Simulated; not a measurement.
# Si4Re4La2, HSE06: a self-consistent calculation at fixed positions

Program: an electronic-structure code (development build), plane waves with its own PAW datasets. The cell is strained, with displaced atoms. It was generated, and needn't be a real material.

## Input

Lengths are in Å, energies in eV and positions fractional. Keys for the starting density, mixing and convergence are left out.

```yaml
crystal:
  lattice:
    - [0.001086, 4.128403, 0.012728]
    - [4.294774, 0.00111, -0.013336]
    - [2.181049, 2.032458, -10.606858]
  atoms:
    - { symbol: Si, position: [0.609231, 0.376087, 0.292844] }
    - { symbol: Si, position: [0.411822, 0.647502, 0.703713] }
    - { symbol: Re, position: [0.998086, 0.732107, 0.577128] }
    - { symbol: Re, position: [0.034009, 0.266394, 0.426896] }
    - { symbol: Re, position: [0.482342, 0.225673, 0.578731] }
    - { symbol: Re, position: [0.538963, 0.76817, 0.426322] }
    - { symbol: La, position: [0.124954, 0.928929, 0.166851] }
    - { symbol: La, position: [0.864353, 0.102971, 0.836154] }
    - { symbol: Si, position: [0.718766, 0.494791, 0.066141] }
    - { symbol: Si, position: [0.317634, 0.529175, 0.929907] }
kpoints:
  mp_grid: { grid: [3, 3, 1], shift: [0, 0, 0] }
magnetization:
  spin_polarized: false
scf:
  occupations: { method: fermi_dirac }
hamiltonian:
  pseudopotentials: { kind: paw }
  xc: hse06
basis:
  ecutwfc: 420
```

## Result

The hybrid ran on the mesh above. Its free energy and density were then corrected to a 5×4×2 mesh, by adding the change that a PBE run showed between the two meshes.

- Free energy: -58535.6608 eV per cell, -5853.5661 eV per atom (its zero depends on the PAW datasets)
- Valence electrons: 98
- k-points at the start of the run: 5
- Spin: not polarised

Electrons near each atom are the smooth valence density's integral over a sphere (radii in Å: Si 1.40, Re 1.40, La 1.40). The spheres may overlap, only waves up to 11 Å⁻¹ are summed, and the values aren't ionic charges.

| Atom | Electrons |
|---|---|
| Si 1 | 3.81 |
| Si 2 | 3.92 |
| Re 3 | 13.93 |
| Re 4 | 13.86 |
| Re 5 | 13.87 |
| Re 6 | 13.87 |
| La 7 | 8.21 |
| La 8 | 8.21 |
| Si 9 | 3.46 |
| Si 10 | 3.45 |

Long-wave Fourier components of the smooth valence density, as its integral over the cell times exp(-iG·r), in electrons:

| h k l | d, Å | Re | Im |
|---|---|---|---|
| 0 0 1 | 10.606 | -35.9 | 0.69 |
| 0 0 2 | 5.303 | 19.9 | -0.68 |
| 0 1 1 | 4.214 | 4.43 | -0.74 |
| 0 1 0 | 4.204 | 4.35 | -0.51 |
| 1 0 0 | 4.057 | 3.92 | -0.09 |
| 1 0 1 | 4.048 | 0.65 | 0.27 |
| 0 1 2 | 3.681 | 1.35 | -0.22 |
| 0 1 -1 | 3.661 | -0.53 | -0.22 |
| 1 0 -1 | 3.575 | 5.95 | 1.47 |
| 1 0 2 | 3.556 | -7.77 | -0.66 |
| 0 0 3 | 3.535 | -12.4 | 0.64 |
| 0 1 3 | 3.028 | -7.50 | 1.00 |
| 0 1 -2 | 3.009 | -7.47 | 0.97 |
| 1 1 1 | 2.977 | -4.98 | 0.49 |

This state isn't known to be the ground state.
